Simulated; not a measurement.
# CuO2Ca2Br2, r2SCAN +U: a self-consistent calculation at fixed positions

Program: an electronic-structure code (development build), plane waves with its own PAW datasets. The cell matches entry 2002175 of the Crystallography Open Database, at 0.977 times its volume per atom.

## Input

Lengths are in Å, energies in eV and positions fractional. Keys for the starting density, mixing and convergence are left out.

```yaml
crystal:
  lattice:
    - [-1.92259332, 1.92259332, 8.56558737]
    - [1.92259332, -1.92259332, 8.56558737]
    - [1.92259332, 1.92259332, -8.56558737]
  atoms:
    - { symbol: Cu, position: [0.0, 0.0, 0.0] }
    - { symbol: O, position: [0.5, 0.0, 0.5] }
    - { symbol: O, position: [0.0, 0.5, 0.5] }
    - { symbol: Ca, position: [0.4097, 0.4097, 0.0] }
    - { symbol: Ca, position: [0.5903, 0.5903, 0.0] }
    - { symbol: Br, position: [0.1707, 0.1707, 0.0] }
    - { symbol: Br, position: [0.8293, 0.8293, 0.0] }
kpoints:
  mp_grid: { grid: [5, 5, 7], shift: [0.0, 0.0, 0.5] }
magnetization:
  spin_polarized: true
scf:
  occupations: { method: gaussian, width: 0.0614 }
hamiltonian:
  pseudopotentials: { kind: paw }
  xc: r2scan
  hubbard:
    projectors: all-electron-ortho-atomic
    sites: [{ species: Cu, l: d, u_eff: 2.59 }]
basis:
  ecutwfc: 500
```

## Result

- Free energy: -17006.7835 eV per cell, -2429.5405 eV per atom (its zero depends on the PAW datasets)
- Energy extrapolated to zero smearing: -17006.7831 eV per cell
- Valence electrons: 65
- k-points at the start of the run: 54
- Spin: collinear
- Total spin moment of the cell: about 0.7 μB

Electrons near each atom are the smooth valence density's integral over a sphere (radii in Å: Cu 1.40, O 0.95, Ca 1.40, Br 1.40). The spheres may overlap, only waves up to 11 Å⁻¹ are summed, and the values aren't ionic charges. The spin moments are the program's own, from other spheres that don't overlap.

| Atom | Electrons | Spin moment, μB |
|---|---|---|
| Cu 1 | 19.33 | 0.47 |
| O 2 | 5.75 | 0.08 |
| O 3 | 5.75 | 0.08 |
| Ca 4 | 8.47 | 0.00 |
| Ca 5 | 8.47 | 0.00 |
| Br 6 | 6.17 | 0.00 |
| Br 7 | 6.17 | 0.00 |

Eigenvalues of the Hubbard occupation matrices (spin up; spin down):

- Cu 1 3d: 0.93 0.98 1.00 1.00 1.00; 0.51 0.98 1.00 1.00 1.00

Long-wave Fourier components of the smooth valence density, as its integral over the cell times exp(-iG·r), in electrons:

| h k l | d, Å | Re | Im |
|---|---|---|---|
| 1 1 -1 | 8.566 | 30.7 | 0.00 |
| 2 2 -2 | 4.283 | 14.2 | 0.00 |
| 0 1 0 | 3.752 | 8.51 | 0.00 |
| 0 1 -1 | 3.752 | 8.51 | 0.00 |
| 1 0 0 | 3.752 | 8.51 | 0.00 |
| 1 0 -1 | 3.752 | 8.51 | 0.00 |
| 1 2 -2 | 3.189 | 9.84 | 0.00 |
| 1 2 -1 | 3.189 | 9.84 | 0.00 |
| 2 1 -1 | 3.189 | 9.84 | 0.00 |
| 2 1 -2 | 3.189 | 9.84 | 0.00 |
| 3 3 -3 | 2.855 | 17.6 | 0.00 |
| 0 0 1 | 2.719 | 20.3 | 0.00 |
| 1 -1 0 | 2.719 | 20.3 | 0.00 |
| 0 2 -1 | 2.591 | 7.29 | 0.00 |

This state isn't known to be the ground state.
